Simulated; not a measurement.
# Lu3K3S6, r2SCAN: a self-consistent calculation at fixed positions

Program: an electronic-structure code (development build), plane waves with its own PAW datasets. The cell is a slab in vacuum. It was generated, and needn't be a real material.

## Input

Lengths are in Å, energies in eV and positions fractional. Keys for the starting density, mixing and convergence are left out.

```yaml
crystal:
  lattice:
    - [7.498542, 0.0, 0.0]
    - [1.0214, -3.702655, 0.0]
    - [0.0, 0.0, 20.148832]
  atoms:
    - { symbol: Lu, position: [0.468751, 0.454568, 0.028328] }
    - { symbol: Lu, position: [0.453389, 0.004202, 0.201568] }
    - { symbol: Lu, position: [0.370518, 0.539996, 0.354241] }
    - { symbol: K, position: [0.90559, 0.696345, 0.097002] }
    - { symbol: K, position: [0.894646, 0.301482, 0.271354] }
    - { symbol: K, position: [0.856158, 0.749426, 0.432372] }
    - { symbol: S, position: [0.62754, 0.357997, 0.134014] }
    - { symbol: S, position: [0.570599, 0.868812, 0.307985] }
    - { symbol: S, position: [0.496785, 0.495404, 0.472432] }
    - { symbol: S, position: [0.283272, 0.074188, 0.054913] }
    - { symbol: S, position: [0.228701, 0.585445, 0.231981] }
    - { symbol: S, position: [0.151612, 0.112298, 0.392134] }
kpoints:
  mp_grid: { grid: [3, 5, 1], shift: [0.5, 0.0, 0.0] }
magnetization:
  spin_polarized: false
scf:
  occupations: { method: fermi_dirac, width: 0.0116 }
  lower_state_search: "off"
hamiltonian:
  pseudopotentials: { kind: paw }
  xc: r2scan
basis:
  ecutwfc: 500
```

## Result

- Free energy: -54310.4854 eV per cell, -4525.8738 eV per atom (its zero depends on the PAW datasets)
- Energy extrapolated to zero smearing: -54310.4827 eV per cell
- Valence electrons: 138
- k-points at the start of the run: 8
- Spin: not polarised

Electrons near each atom are the smooth valence density's integral over a sphere (radii in Å: Lu 1.40, K 1.40, S 1.32). The spheres may overlap, only waves up to 11 Å⁻¹ are summed, and the values aren't ionic charges.

| Atom | Electrons |
|---|---|
| Lu 1 | 23.09 |
| Lu 2 | 23.14 |
| Lu 3 | 23.11 |
| K 4 | 7.87 |
| K 5 | 7.88 |
| K 6 | 7.86 |
| S 7 | 5.60 |
| S 8 | 5.68 |
| S 9 | 5.11 |
| S 10 | 5.54 |
| S 11 | 5.50 |
| S 12 | 5.42 |

Long-wave Fourier components of the smooth valence density, as its integral over the cell times exp(-iG·r), in electrons:

| h k l | d, Å | Re | Im |
|---|---|---|---|
| 0 0 1 | 20.149 | 12.1 | -87.5 |
| 0 0 2 | 10.074 | -2.51 | 2.53 |
| 1 0 0 | 7.229 | -53.9 | -21.4 |
| 1 0 1 | 6.804 | -32.9 | 32.2 |
| 1 0 -1 | 6.804 | -2.30 | -30.2 |
| 0 0 3 | 6.716 | 20.4 | -21.6 |
| 1 0 2 | 5.873 | 9.21 | 10.9 |
| 1 0 -2 | 5.873 | -11.8 | -2.10 |
| 0 0 4 | 5.037 | 5.08 | -6.93 |
| 1 0 3 | 4.920 | -13.5 | -16.7 |
| 1 0 -3 | 4.920 | -11.0 | -17.4 |
| 1 0 4 | 4.133 | -17.1 | 5.81 |
| 1 0 -4 | 4.133 | -7.57 | 1.31 |
| 0 0 5 | 4.030 | 25.1 | -12.4 |

This state isn't known to be the ground state.
